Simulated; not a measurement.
# SbMgCu, PBE: a self-consistent calculation at fixed positions

Program: an electronic-structure code (development build), plane waves with its own PAW datasets. The cell is strained, with displaced atoms. It was generated, and needn't be a real material.

## Input

Lengths are in Å, energies in eV and positions fractional. Keys for the starting density, mixing and convergence are left out.

```yaml
crystal:
  lattice:
    - [0.002763, 3.08611, 3.076981]
    - [3.105481, 0.050562, 3.029181]
    - [3.175917, 3.108746, -0.019873]
  atoms:
    - { symbol: Sb, position: [0.002529, 0.996696, 0.995461] }
    - { symbol: Mg, position: [0.48816, 0.500205, 0.513862] }
    - { symbol: Cu, position: [0.24439, 0.237614, 0.262267] }
kpoints:
  mp_grid: { grid: [5, 5, 5], shift: [0.0, 0.5, 0.5] }
magnetization:
  spin_polarized: false
scf:
  occupations: { method: fermi_dirac }
  lower_state_search: "off"
hamiltonian:
  pseudopotentials: { kind: paw }
  xc: pbe
basis:
  ecutwfc: 420
```

## Result

- Free energy: -15034.2796 eV per cell, -5011.4265 eV per atom (its zero depends on the PAW datasets)
- Energy extrapolated to zero smearing: -15034.2724 eV per cell
- Valence electrons: 44
- k-points at the start of the run: 63
- Spin: not polarised

Electrons near each atom are the smooth valence density's integral over a sphere (radii in Å: Sb 1.40, Mg 1.40, Cu 1.40). The spheres may overlap, only waves up to 11 Å⁻¹ are summed, and the values aren't ionic charges.

| Atom | Electrons |
|---|---|
| Sb 1 | 13.23 |
| Mg 2 | 8.96 |
| Cu 3 | 18.72 |

Long-wave Fourier components of the smooth valence density, as the integral over the cell of the density times exp(-iG·r), in electrons:

| h k l | d, Å | Re | Im |
|---|---|---|---|
| 0 0 1 | 3.611 | 1.41 | -14.7 |
| 1 1 1 | 3.582 | 1.99 | 16.1 |
| 1 0 0 | 3.578 | 3.12 | -16.4 |
| 0 1 0 | 3.505 | 3.68 | -15.3 |
| 0 1 1 | 3.138 | 1.52 | -0.20 |
| 1 0 1 | 3.071 | 1.48 | 0.65 |
| 1 1 0 | 3.062 | 1.53 | -1.10 |
| 1 1 2 | 2.221 | 24.9 | -0.72 |
| 1 0 -1 | 2.216 | 24.7 | 2.07 |
| 2 1 1 | 2.179 | 24.5 | 1.34 |
| 1 -1 0 | 2.169 | 24.4 | -0.29 |
| 1 2 1 | 2.168 | 24.4 | 1.62 |
| 0 1 -1 | 2.158 | 24.2 | 2.32 |
| 0 1 2 | 1.907 | 0.81 | 12.2 |

This state isn't known to be the ground state.
